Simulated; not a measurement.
# Fe4O6, r2SCAN: a self-consistent calculation at fixed positions

Program: an electronic-structure code (development build), plane waves with its own PAW datasets. The cell is a known structure type with other elements put in, then strained and with its atoms displaced. It was generated, and needn't be a real material.

## Input

Lengths are in Å, energies in eV and positions fractional. Keys for the starting density, mixing and convergence are left out.

```yaml
crystal:
  lattice:
    - [4.7532, -0.026825, 0.019641]
    - [-2.366339, 1.392262, 4.282201]
    - [2.399831, -4.166701, 0.015092]
  atoms:
    - { symbol: Fe, position: [0.354585, 0.022994, 0.322232], spin: 4.0 }
    - { symbol: Fe, position: [0.147427, 0.462172, 0.113762], spin: -4.0 }
    - { symbol: Fe, position: [0.646682, 0.930877, 0.641535], spin: 4.0 }
    - { symbol: Fe, position: [0.879659, 0.514305, 0.809801], spin: -4.0 }
    - { symbol: O, position: [0.512838, 0.710041, 0.268142] }
    - { symbol: O, position: [0.274491, 0.780316, 0.958062] }
    - { symbol: O, position: [0.987305, 0.752106, 0.514372] }
    - { symbol: O, position: [0.470272, 0.285424, 0.715034] }
    - { symbol: O, position: [0.758549, 0.274749, 0.066656] }
    - { symbol: O, position: [0.056438, 0.23757, 0.437165] }
kpoints:
  mp_grid: { grid: [5, 4, 5], shift: [0.5, 0.5, 0.5] }
magnetization:
  spin_polarized: true
  magnetic_field: -40.05
scf:
  occupations: { method: fermi_dirac, width: 0.0757 }
hamiltonian:
  pseudopotentials: { kind: paw }
  xc: r2scan
basis:
  ecutwfc: 500
```

## Result

- Free energy: -21351.3311 eV per cell, -2135.1331 eV per atom (its zero depends on the PAW datasets)
- Energy extrapolated to zero smearing: -21351.3234 eV per cell
- Valence electrons: 100
- k-points at the start of the run: 50
- Spin: collinear
- Total spin moment of the cell: about 0.0 μB

Electrons near each atom are the smooth valence density's integral over a sphere (radii in Å: Fe 1.40, O 0.95). The spheres may overlap, only waves up to 11 Å⁻¹ are summed, and the values aren't ionic charges. The spin moments are the program's own, from other spheres that don't overlap.

| Atom | Electrons | Spin moment, μB |
|---|---|---|
| Fe 1 | 17.86 | -0.80 |
| Fe 2 | 17.76 | 0.87 |
| Fe 3 | 16.68 | -3.44 |
| Fe 4 | 16.87 | 3.39 |
| O 5 | 5.84 | -0.07 |
| O 6 | 6.02 | -0.05 |
| O 7 | 5.93 | -0.05 |
| O 8 | 5.83 | 0.01 |
| O 9 | 5.93 | 0.09 |
| O 10 | 5.87 | 0.05 |

Long-wave Fourier components of the smooth valence density, as its integral over the cell times exp(-iG·r), in electrons:

| h k l | d, Å | Re | Im |
|---|---|---|---|
| 0 1 0 | 4.294 | -2.74 | 1.57 |
| 0 0 1 | 3.956 | -1.21 | -0.53 |
| 1 -1 1 | 3.936 | -6.74 | 2.34 |
| 1 0 0 | 3.918 | 0.69 | -3.37 |
| 1 0 1 | 3.499 | -17.7 | -2.11 |
| 0 1 -1 | 3.486 | -20.8 | 1.38 |
| 1 -1 0 | 3.453 | -24.9 | 2.36 |
| 0 1 1 | 2.548 | -25.3 | -7.68 |
| 1 1 0 | 2.541 | -25.1 | -4.13 |
| 1 -2 1 | 2.533 | -26.7 | 1.63 |
| 1 -1 2 | 2.404 | 25.1 | 7.15 |
| 1 0 -1 | 2.381 | 28.5 | -6.48 |
| 2 -1 1 | 2.376 | 28.3 | -1.15 |
| 1 1 1 | 2.196 | -1.07 | -3.05 |

This state isn't known to be the ground state.
